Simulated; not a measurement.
# Ag2O4Fe2, r2SCAN: a self-consistent calculation at fixed positions

Program: an electronic-structure code (development build), plane waves with its own PAW datasets. The cell matches entry 4331398 of the Crystallography Open Database, at 1.022 times its volume per atom.

## Input

Lengths are in Å, energies in eV and positions fractional. Keys for the starting density, mixing and convergence are left out.

```yaml
crystal:
  lattice:
    - [0.0, 1.76753375, 12.48455317]
    - [3.06146733, 0.0, 0.0]
    - [0.0, -1.76754382, 6.24227659]
  atoms:
    - { symbol: Ag, position: [0.0, 0.0, 0.0] }
    - { symbol: Ag, position: [0.5, 0.5, 0.0] }
    - { symbol: O, position: [0.1112, 0.0, 0.1112] }
    - { symbol: O, position: [0.6112, 0.5, 0.1112] }
    - { symbol: O, position: [0.3888, 0.5, 0.8888] }
    - { symbol: O, position: [0.8888, 0.0, 0.8888] }
    - { symbol: Fe, position: [0.0, 0.5, 0.5], spin: 4.0 }
    - { symbol: Fe, position: [0.5, 0.0, 0.5], spin: -4.0 }
kpoints:
  mp_grid: { grid: [4, 6, 7], shift: [0.5, 0.5, 0.0] }
magnetization:
  spin_polarized: true
scf:
  occupations: { method: cold, width: 0.2354 }
hamiltonian:
  pseudopotentials: { kind: paw }
  xc: r2scan
basis:
  ecutwfc: 500
```

## Result

- Free energy: -26452.4798 eV per cell, -3306.5600 eV per atom (its zero depends on the PAW datasets)
- Energy extrapolated to zero smearing: -26452.4798 eV per cell
- Valence electrons: 94
- k-points at the start of the run: 42
- Spin: collinear
- Total spin moment of the cell: about 0.0 μB

Electrons near each atom are the smooth valence density's integral over a sphere (radii in Å: Ag 1.40, O 0.95, Fe 1.40). The spheres may overlap, only waves up to 11 Å⁻¹ are summed, and the values aren't ionic charges. The spin moments are the program's own, from other spheres that don't overlap.

| Atom | Electrons | Spin moment, μB |
|---|---|---|
| Ag 1 | 18.11 | 0.00 |
| Ag 2 | 18.11 | 0.00 |
| O 3 | 5.73 | 0.10 |
| O 4 | 5.73 | -0.10 |
| O 5 | 5.73 | -0.10 |
| O 6 | 5.73 | 0.10 |
| Fe 7 | 15.62 | 3.91 |
| Fe 8 | 15.62 | -3.91 |

Long-wave Fourier components of the smooth valence density, as its integral over the cell times exp(-iG·r), in electrons:

| h k l | d, Å | Re | Im |
|---|---|---|---|
| 2 0 1 | 6.242 | -6.03 | 0.00 |
| 4 0 2 | 3.121 | 39.7 | 0.00 |
| 0 0 1 | 2.625 | 14.5 | 0.00 |
| 1 1 0 | 2.625 | 14.5 | 0.00 |
| 1 -1 0 | 2.625 | 14.5 | 0.00 |
| 2 0 0 | 2.551 | 45.0 | 0.00 |
| 1 1 1 | 2.551 | 45.0 | 0.00 |
| 1 -1 1 | 2.551 | 45.0 | 0.00 |
| 2 0 2 | 2.307 | 25.3 | 0.00 |
| 3 1 1 | 2.307 | 25.3 | 0.00 |
| 3 -1 1 | 2.307 | 25.3 | 0.00 |
| 4 0 1 | 2.164 | -11.9 | 0.00 |
| 3 1 2 | 2.164 | -11.9 | 0.00 |
| 3 -1 2 | 2.164 | -11.9 | 0.00 |

This state isn't known to be the ground state.
